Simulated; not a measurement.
# C4N8Hg4, r2SCAN: a self-consistent calculation at fixed positions

Program: an electronic-structure code (development build), plane waves with its own PAW datasets. The cell is strained, with displaced atoms. It was generated, and needn't be a real material.

## Input

Lengths are in Å, energies in eV and positions fractional. Keys for the starting density, mixing and convergence are left out.

```yaml
crystal:
  lattice:
    - [6.656759, -0.002223, 0.021678]
    - [-0.002264, 6.762073, 0.002615]
    - [-2.10956, 0.002621, 4.94431]
  atoms:
    - { symbol: C, position: [0.233449, 0.121517, 0.435556] }
    - { symbol: C, position: [0.274251, 0.620649, 0.575733] }
    - { symbol: C, position: [0.77295, 0.881181, 0.564894] }
    - { symbol: C, position: [0.739637, 0.380153, 0.436222] }
    - { symbol: "N", position: [0.204057, 0.127912, 0.17535] }
    - { symbol: "N", position: [0.28247, 0.624438, 0.805101] }
    - { symbol: "N", position: [0.781659, 0.872705, 0.811416] }
    - { symbol: "N", position: [0.715429, 0.37195, 0.173506] }
    - { symbol: "N", position: [0.298661, 0.122468, 0.658527] }
    - { symbol: "N", position: [0.198839, 0.619752, 0.33036] }
    - { symbol: "N", position: [0.700148, 0.883465, 0.339041] }
    - { symbol: "N", position: [0.800883, 0.378705, 0.659838] }
    - { symbol: Hg, position: [0.758046, 0.128842, 0.979974] }
    - { symbol: Hg, position: [0.74807, 0.629589, 0.010022] }
    - { symbol: Hg, position: [0.239581, 0.864877, 0.012549] }
    - { symbol: Hg, position: [0.254442, 0.362555, 0.998015] }
kpoints:
  mp_grid: { grid: [3, 3, 4], shift: [0.0, 0.5, 0.5] }
magnetization:
  spin_polarized: false
scf:
  occupations: { method: fermi_dirac }
  lower_state_search: "off"
hamiltonian:
  pseudopotentials: { kind: paw }
  xc: r2scan
basis:
  ecutwfc: 500
```

## Result

- Free energy: -59386.3928 eV per cell, -3711.6495 eV per atom (its zero depends on the PAW datasets)
- Energy extrapolated to zero smearing: -59386.3928 eV per cell
- Valence electrons: 136
- k-points at the start of the run: 18
- Spin: not polarised

Electrons near each atom are the smooth valence density's integral over a sphere (radii in Å: C 1.06, N 1.02, Hg 1.40). The spheres may overlap, only waves up to 11 Å⁻¹ are summed, and the values aren't ionic charges.

| Atom | Electrons |
|---|---|
| C 1 | 5.38 |
| C 2 | 5.34 |
| C 3 | 5.42 |
| C 4 | 5.30 |
| N 5 | 5.37 |
| N 6 | 5.50 |
| N 7 | 5.40 |
| N 8 | 5.29 |
| N 9 | 5.53 |
| N 10 | 5.29 |
| N 11 | 5.50 |
| N 12 | 5.53 |
| Hg 13 | 18.83 |
| Hg 14 | 18.81 |
| Hg 15 | 18.74 |
| Hg 16 | 18.80 |

Long-wave Fourier components of the smooth valence density, as the integral over the cell of the density times exp(-iG·r), in electrons:

| h k l | d, Å | Re | Im |
|---|---|---|---|
| 0 1 0 | 6.762 | 0.24 | -0.38 |
| 1 0 0 | 6.131 | 1.82 | 0.11 |
| 0 0 1 | 4.951 | 52.4 | 0.32 |
| 1 0 -1 | 4.895 | 3.25 | 0.30 |
| 1 -1 0 | 4.543 | 1.64 | 0.09 |
| 1 1 0 | 4.541 | 1.21 | 0.26 |
| 0 1 1 | 3.996 | -1.01 | 0.49 |
| 0 1 -1 | 3.993 | 0.95 | -1.22 |
| 1 -1 -1 | 3.967 | 10.4 | 0.06 |
| 1 1 -1 | 3.963 | 9.86 | -1.03 |
| 0 2 0 | 3.381 | -4.09 | -0.26 |
| 1 0 1 | 3.278 | -0.51 | -0.42 |
| 2 0 -1 | 3.229 | -29.1 | -0.56 |
| 2 0 0 | 3.066 | -82.7 | -0.10 |

This state isn't known to be the ground state.
